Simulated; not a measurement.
# I3Cs2Br4, PBE: a self-consistent calculation at fixed positions

Program: an electronic-structure code (development build), plane waves with its own PAW datasets. The cell is a slab in vacuum. It was generated, and needn't be a real material.

## Input

Lengths are in Å, energies in eV and positions fractional. Keys for the starting density, mixing and convergence are left out.

```yaml
crystal:
  lattice:
    - [7.986588, 0.0, 0.0]
    - [-3.135627, 7.390496, 0.0]
    - [0.0, 0.0, 16.756528]
  atoms:
    - { symbol: I, position: [0.947793, 0.04189, 0.047072] }
    - { symbol: I, position: [0.13696, 0.862279, 0.176095] }
    - { symbol: I, position: [0.291273, 0.735694, 0.281804] }
    - { symbol: Cs, position: [0.846079, 0.168225, 0.327813] }
    - { symbol: Cs, position: [0.584366, 0.440177, 0.128808] }
    - { symbol: Br, position: [0.060015, 0.365858, 0.115422] }
    - { symbol: Br, position: [0.665552, 0.954955, 0.120121] }
    - { symbol: Br, position: [0.377623, 0.240378, 0.348052] }
    - { symbol: Br, position: [0.795893, 0.647192, 0.344047] }
kpoints:
  mp_grid: { grid: [3, 3, 1], shift: [0.5, 0.5, 0.0] }
magnetization:
  spin_polarized: false
scf:
  occupations: { method: fermi_dirac }
  lower_state_search: "off"
hamiltonian:
  pseudopotentials: { kind: paw }
  xc: pbe
basis:
  ecutwfc: 420
```

## Result

- Free energy: -45016.9155 eV per cell, -5001.8795 eV per atom (its zero depends on the PAW datasets)
- Energy extrapolated to zero smearing: -45016.7768 eV per cell
- Valence electrons: 97
- k-points at the start of the run: 5
- Spin: not polarised

Electrons near each atom are the smooth valence density's integral over a sphere (radii in Å: I 1.40, Cs 1.40, Br 1.40). The spheres may overlap, only waves up to 11 Å⁻¹ are summed, and the values aren't ionic charges.

| Atom | Electrons |
|---|---|
| I 1 | 15.10 |
| I 2 | 15.07 |
| I 3 | 15.06 |
| Cs 4 | 6.66 |
| Cs 5 | 6.66 |
| Br 6 | 6.06 |
| Br 7 | 6.10 |
| Br 8 | 5.95 |
| Br 9 | 5.95 |

Long-wave Fourier components of the smooth valence density, as its integral over the cell times exp(-iG·r), in electrons:

| h k l | d, Å | Re | Im |
|---|---|---|---|
| 0 0 1 | 16.756 | 24.0 | -70.4 |
| 0 0 2 | 8.378 | -18.9 | -17.0 |
| 0 1 0 | 7.391 | 18.5 | 10.1 |
| 1 0 0 | 7.352 | 18.4 | -7.56 |
| 0 1 1 | 6.762 | 29.4 | -10.2 |
| 0 1 -1 | 6.762 | 1.53 | 6.66 |
| 1 0 1 | 6.733 | 4.27 | -4.45 |
| 1 0 -1 | 6.733 | 28.7 | 11.2 |
| 1 -1 0 | 6.677 | 1.29 | 1.09 |
| 1 -1 1 | 6.202 | 6.23 | 15.3 |
| 1 -1 -1 | 6.202 | 15.2 | -0.43 |
| 0 0 3 | 5.585 | 8.69 | -11.4 |
| 0 1 2 | 5.542 | 8.52 | -31.2 |
| 0 1 -2 | 5.542 | 4.71 | -8.06 |

This state isn't known to be the ground state.
